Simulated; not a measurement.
# Au4Er2Si4, revPBE: a self-consistent calculation at fixed positions

Program: an electronic-structure code (development build), plane waves with its own PAW datasets. The cell matches entry 1510395 of the Crystallography Open Database, at 0.989 times its volume per atom.

## Input

Lengths are in Å, energies in eV and positions fractional. Keys for the starting density, mixing and convergence are left out.

```yaml
crystal:
  lattice:
    - [0.0, 0.0, 10.13281664]
    - [-4.22848317, 4.22848317, 0.0]
    - [2.11424158, 2.11424158, -5.06640832]
  atoms:
    - { symbol: Au, position: [0.0, 0.75, 0.5] }
    - { symbol: Au, position: [0.5, 0.25, 0.5] }
    - { symbol: Au, position: [0.0, 0.25, 0.5] }
    - { symbol: Au, position: [0.5, 0.75, 0.5] }
    - { symbol: Er, position: [0.0, 0.0, 0.0], spin: 3.0 }
    - { symbol: Er, position: [0.5, 0.5, 0.0], spin: 3.0 }
    - { symbol: Si, position: [0.39, 0.0, 0.0] }
    - { symbol: Si, position: [0.89, 0.5, 0.0] }
    - { symbol: Si, position: [0.11, 0.5, 0.0] }
    - { symbol: Si, position: [0.61, 0.0, 0.0] }
kpoints:
  mp_grid: { grid: [4, 3, 6], shift: [0.0, 0.0, 0.5] }
magnetization:
  spin_polarized: true
scf:
  occupations: { method: cold, width: 0.03 }
hamiltonian:
  pseudopotentials: { kind: paw }
  xc: revpbe
basis:
  ecutwfc: 420
```

## Result

- Free energy: -79385.9190 eV per cell, -7938.5919 eV per atom (its zero depends on the PAW datasets)
- Energy extrapolated to zero smearing: -79385.9182 eV per cell
- Valence electrons: 136
- k-points at the start of the run: 36 (the crystal's symmetry wasn't imposed)
- Spin: collinear
- Total spin moment of the cell: about 5.2 μB

Electrons near each atom are the smooth valence density's integral over a sphere (radii in Å: Au 1.40, Er 1.40, Si 1.40). The spheres may overlap, only waves up to 11 Å⁻¹ are summed, and the values aren't ionic charges. The spin moments are the program's own, from other spheres that don't overlap.

| Atom | Electrons | Spin moment, μB |
|---|---|---|
| Au 1 | 18.07 | 0.00 |
| Au 2 | 18.07 | 0.00 |
| Au 3 | 18.07 | 0.00 |
| Au 4 | 18.07 | 0.00 |
| Er 5 | 19.88 | 2.55 |
| Er 6 | 19.88 | 2.55 |
| Si 7 | 3.70 | 0.00 |
| Si 8 | 3.70 | 0.00 |
| Si 9 | 3.70 | 0.00 |
| Si 10 | 3.70 | 0.00 |

Long-wave Fourier components of the smooth valence density, as the integral over the cell of the density times exp(-iG·r), in electrons:

| h k l | d, Å | Re | Im |
|---|---|---|---|
| 2 0 -1 | 5.066 | -24.4 | 0.00 |
| 1 1 0 | 3.902 | 27.5 | 0.00 |
| 1 1 -1 | 3.902 | 27.5 | 0.00 |
| 1 -1 0 | 3.902 | 27.5 | 0.00 |
| 1 -1 -1 | 3.902 | 27.5 | 0.00 |
| 0 2 0 | 2.990 | -13.7 | 0.00 |
| 0 0 1 | 2.990 | -13.7 | 0.00 |
| 3 1 -1 | 2.639 | 27.6 | 0.00 |
| 3 -1 -1 | 2.639 | 27.6 | 0.00 |
| 3 1 -2 | 2.639 | 27.6 | 0.00 |
| 3 -1 -2 | 2.639 | 27.6 | 0.00 |
| 2 2 -1 | 2.575 | 66.5 | 0.00 |
| 2 -2 -1 | 2.575 | 66.5 | 0.00 |
| 2 0 0 | 2.575 | 66.5 | 0.00 |

This state isn't known to be the ground state. An open f shell has many self-consistent states, and a run often ends in a higher one.
